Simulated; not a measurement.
# Cu6K2C4, PBE: a self-consistent calculation at fixed positions

Program: an electronic-structure code (development build), plane waves with its own PAW datasets. The cell is a known structure type with other elements put in, then strained and with its atoms displaced. It was generated, and needn't be a real material.

## Input

Lengths are in Å, energies in eV and positions fractional. Keys for the starting density, mixing and convergence are left out.

```yaml
crystal:
  lattice:
    - [0.060518, 3.681602, -0.017511]
    - [6.958479, -1.726156, 0.072405]
    - [3.118441, 0.083714, -6.597898]
  atoms:
    - { symbol: Cu, position: [0.720117, 0.353061, 0.585985] }
    - { symbol: Cu, position: [0.284338, 0.608855, 0.436658] }
    - { symbol: K, position: [0.110963, 0.266902, 0.94767] }
    - { symbol: K, position: [0.904402, 0.729673, 0.049047] }
    - { symbol: Cu, position: [0.557139, 0.17582, 0.364132] }
    - { symbol: Cu, position: [0.407942, 0.798183, 0.634434] }
    - { symbol: C, position: [0.546289, 0.049787, 0.760698] }
    - { symbol: C, position: [0.460401, 0.960393, 0.23752] }
    - { symbol: C, position: [0.15052, 0.39241, 0.300955] }
    - { symbol: C, position: [0.808942, 0.611692, 0.697015] }
    - { symbol: Cu, position: [0.108031, 0.101866, 0.616217] }
    - { symbol: Cu, position: [0.947755, 0.884314, 0.399222] }
kpoints:
  mp_grid: { grid: [5, 3, 3], shift: [0.5, 0.5, 0.5] }
magnetization:
  spin_polarized: false
scf:
  occupations: { method: fermi_dirac }
  lower_state_search: "off"
hamiltonian:
  pseudopotentials: { kind: paw }
  xc: pbe
basis:
  ecutwfc: 420
```

## Result

- Free energy: -43817.1864 eV per cell, -3651.4322 eV per atom (its zero depends on the PAW datasets)
- Energy extrapolated to zero smearing: -43817.0713 eV per cell
- Valence electrons: 148
- k-points at the start of the run: 23
- Spin: not polarised

Electrons near each atom are the smooth valence density's integral over a sphere (radii in Å: Cu 1.40, K 1.40, C 1.06). The spheres may overlap, only waves up to 11 Å⁻¹ are summed, and the values aren't ionic charges.

| Atom | Electrons |
|---|---|
| Cu 1 | 18.91 |
| Cu 2 | 18.77 |
| K 3 | 7.91 |
| K 4 | 7.95 |
| Cu 5 | 18.84 |
| Cu 6 | 18.83 |
| C 7 | 3.51 |
| C 8 | 3.43 |
| C 9 | 3.34 |
| C 10 | 3.37 |
| Cu 11 | 19.01 |
| Cu 12 | 18.94 |

Long-wave Fourier components of the smooth valence density, as its integral over the cell times exp(-iG·r), in electrons:

| h k l | d, Å | Re | Im |
|---|---|---|---|
| 0 0 1 | 6.626 | -69.9 | 3.64 |
| 0 1 0 | 6.344 | 15.8 | -0.82 |
| 0 1 1 | 6.008 | -4.07 | -1.21 |
| 0 1 -1 | 3.848 | -9.71 | -0.10 |
| 0 1 2 | 3.625 | -11.8 | 4.23 |
| 1 0 0 | 3.559 | -0.40 | -7.74 |
| 1 -1 0 | 3.510 | -9.51 | -5.19 |
| 0 2 1 | 3.486 | -3.64 | -2.48 |
| 1 0 1 | 3.316 | 12.5 | 5.41 |
| 0 0 2 | 3.313 | 19.6 | -3.11 |
| 1 -1 -1 | 3.248 | 17.2 | 2.57 |
| 0 2 0 | 3.172 | -21.3 | -3.73 |
| 0 2 2 | 3.004 | 2.29 | 6.26 |
| 1 0 -1 | 2.981 | 6.62 | 5.49 |

This state isn't known to be the ground state.
